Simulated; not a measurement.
# Tl3Y, r2SCAN with spin-orbit coupling: a self-consistent calculation at fixed positions

Program: an electronic-structure code (development build), plane waves with its own PAW datasets. The cell matches entry 1540062 of the Crystallography Open Database, at 0.989 times its volume per atom.

## Input

Lengths are in Å, energies in eV and positions fractional. Keys for the starting density, mixing and convergence are left out.

```yaml
crystal:
  lattice:
    - [4.66004, 0.0, 0.0]
    - [0.0, 4.66004, 0.0]
    - [0.0, 0.0, 4.66004]
  atoms:
    - { symbol: Tl, position: [0.0, 0.5, 0.5] }
    - { symbol: Tl, position: [0.5, 0.0, 0.5] }
    - { symbol: Tl, position: [0.5, 0.5, 0.0] }
    - { symbol: "Y", position: [0.0, 0.0, 0.0] }
kpoints:
  mp_grid: { grid: [4, 4, 4], shift: [0.0, 0.0, 0.0] }
magnetization:
  noncollinear: true
  spin_orbit: true
scf:
  occupations: { method: fermi_dirac }
hamiltonian:
  pseudopotentials: { kind: paw_fr }
  xc: r2scan
basis:
  ecutwfc: 500
```

## Result

- Free energy: -38133.6241 eV per cell, -9533.4060 eV per atom (its zero depends on the PAW datasets)
- Energy extrapolated to zero smearing: -38133.5979 eV per cell
- Valence electrons: 50
- k-points at the start of the run: 10
- Spin: spinor wavefunctions, with every site's spin moment under 0.01 μB

Electrons near each atom are the smooth valence density's integral over a sphere (radii in Å: Tl 1.40, Y 1.40). The spheres may overlap, only waves up to 11 Å⁻¹ are summed, and the values aren't ionic charges.

| Atom | Electrons |
|---|---|
| Tl 1 | 11.40 |
| Tl 2 | 11.40 |
| Tl 3 | 11.40 |
| Y 4 | 8.80 |

Long-wave Fourier components of the smooth valence density, as its integral over the cell times exp(-iG·r), in electrons:

| h k l | d, Å | Re | Im |
|---|---|---|---|
| 0 0 1 | 4.660 | -2.11 | 0.00 |
| 0 1 0 | 4.660 | -2.11 | 0.00 |
| 1 0 0 | 4.660 | -2.11 | 0.00 |
| 0 1 1 | 3.295 | -1.96 | 0.00 |
| 0 1 -1 | 3.295 | -1.96 | 0.00 |
| 1 0 1 | 3.295 | -1.96 | 0.00 |
| 1 0 -1 | 3.295 | -1.96 | 0.00 |
| 1 1 0 | 3.295 | -1.96 | 0.00 |
| 1 -1 0 | 3.295 | -1.96 | 0.00 |
| 1 1 1 | 2.691 | 22.7 | 0.00 |
| 1 1 -1 | 2.691 | 22.7 | 0.00 |
| 1 -1 1 | 2.691 | 22.7 | 0.00 |
| 1 -1 -1 | 2.691 | 22.7 | 0.00 |
| 0 0 2 | 2.330 | 18.5 | 0.00 |

This state isn't known to be the ground state.
